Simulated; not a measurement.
# Li6Sm2Bi4, PBE: a self-consistent calculation at fixed positions

Program: an electronic-structure code (development build), plane waves with its own PAW datasets. The cell is a known structure type with other elements put in, at an estimated volume. It was generated, and needn't be a real material.

## Input

Lengths are in Å, energies in eV and positions fractional. Keys for the starting density, mixing and convergence are left out.

```yaml
crystal:
  lattice:
    - [2.29176588, 3.96945033, 0.0]
    - [-4.58353176, 7.93890066, 0.0]
    - [0.0, 0.0, 7.27311398]
  atoms:
    - { symbol: Li, position: [0.3333, 0.1667, 0.648] }
    - { symbol: Li, position: [0.3333, 0.6667, 0.648] }
    - { symbol: Li, position: [0.6667, 0.3333, 0.352] }
    - { symbol: Li, position: [0.6667, 0.8333, 0.352] }
    - { symbol: Li, position: [0.0, 0.0, 0.5] }
    - { symbol: Li, position: [0.0, 0.5, 0.5] }
    - { symbol: Sm, position: [0.0, 0.0, 0.0], spin: 5.0 }
    - { symbol: Sm, position: [0.0, 0.5, 0.0], spin: -5.0 }
    - { symbol: Bi, position: [0.3333, 0.1667, 0.24792] }
    - { symbol: Bi, position: [0.3333, 0.6667, 0.24792] }
    - { symbol: Bi, position: [0.6667, 0.3333, 0.75208] }
    - { symbol: Bi, position: [0.6667, 0.8333, 0.75208] }
kpoints:
  mp_grid: { grid: [5, 3, 3], shift: [0.5, 0.5, 0.0] }
magnetization:
  spin_polarized: true
scf:
  occupations: { method: fermi_dirac }
hamiltonian:
  pseudopotentials: { kind: paw }
  xc: pbe
basis:
  ecutwfc: 420
```

## Result

- Free energy: -67311.3996 eV per cell, -5609.2833 eV per atom (its zero depends on the PAW datasets)
- Energy extrapolated to zero smearing: -67311.1441 eV per cell
- Valence electrons: 110
- k-points at the start of the run: 23
- Spin: collinear
- Total spin moment of the cell: about 0.0 μB

Electrons near each atom are the smooth valence density's integral over a sphere (radii in Å: Li 1.40, Sm 1.40, Bi 1.40). The spheres may overlap, only waves up to 11 Å⁻¹ are summed, and the values aren't ionic charges. The spin moments are the program's own, from other spheres that don't overlap.

| Atom | Electrons | Spin moment, μB |
|---|---|---|
| Li 1 | 2.82 | 0.01 |
| Li 2 | 2.82 | -0.01 |
| Li 3 | 2.82 | -0.01 |
| Li 4 | 2.82 | 0.01 |
| Li 5 | 2.56 | 0.00 |
| Li 6 | 2.56 | 0.00 |
| Sm 7 | 13.75 | 5.56 |
| Sm 8 | 13.75 | -5.56 |
| Bi 9 | 13.05 | -0.01 |
| Bi 10 | 13.05 | 0.01 |
| Bi 11 | 13.05 | 0.01 |
| Bi 12 | 13.05 | -0.01 |

Long-wave Fourier components of the smooth valence density, as its integral over the cell times exp(-iG·r), in electrons:

| h k l | d, Å | Re | Im |
|---|---|---|---|
| 0 0 1 | 7.273 | 17.1 | 0.00 |
| 0 2 0 | 3.970 | 1.20 | 0.00 |
| 1 0 0 | 3.970 | 1.23 | 0.00 |
| 1 2 0 | 3.970 | 1.23 | 0.00 |
| 0 0 2 | 3.637 | -16.1 | 0.00 |
| 0 2 1 | 3.484 | -8.24 | 0.00 |
| 0 2 -1 | 3.484 | 44.2 | 0.00 |
| 1 0 1 | 3.484 | -8.24 | 0.00 |
| 1 0 -1 | 3.484 | 44.2 | 0.00 |
| 1 2 1 | 3.484 | 44.2 | 0.00 |
| 1 2 -1 | 3.484 | -8.25 | 0.00 |
| 0 2 2 | 2.681 | 27.3 | 0.00 |
| 0 2 -2 | 2.681 | 40.2 | 0.00 |
| 1 0 2 | 2.681 | 27.3 | 0.00 |

This state isn't known to be the ground state. An open f shell has many self-consistent states, and a run often ends in a higher one.
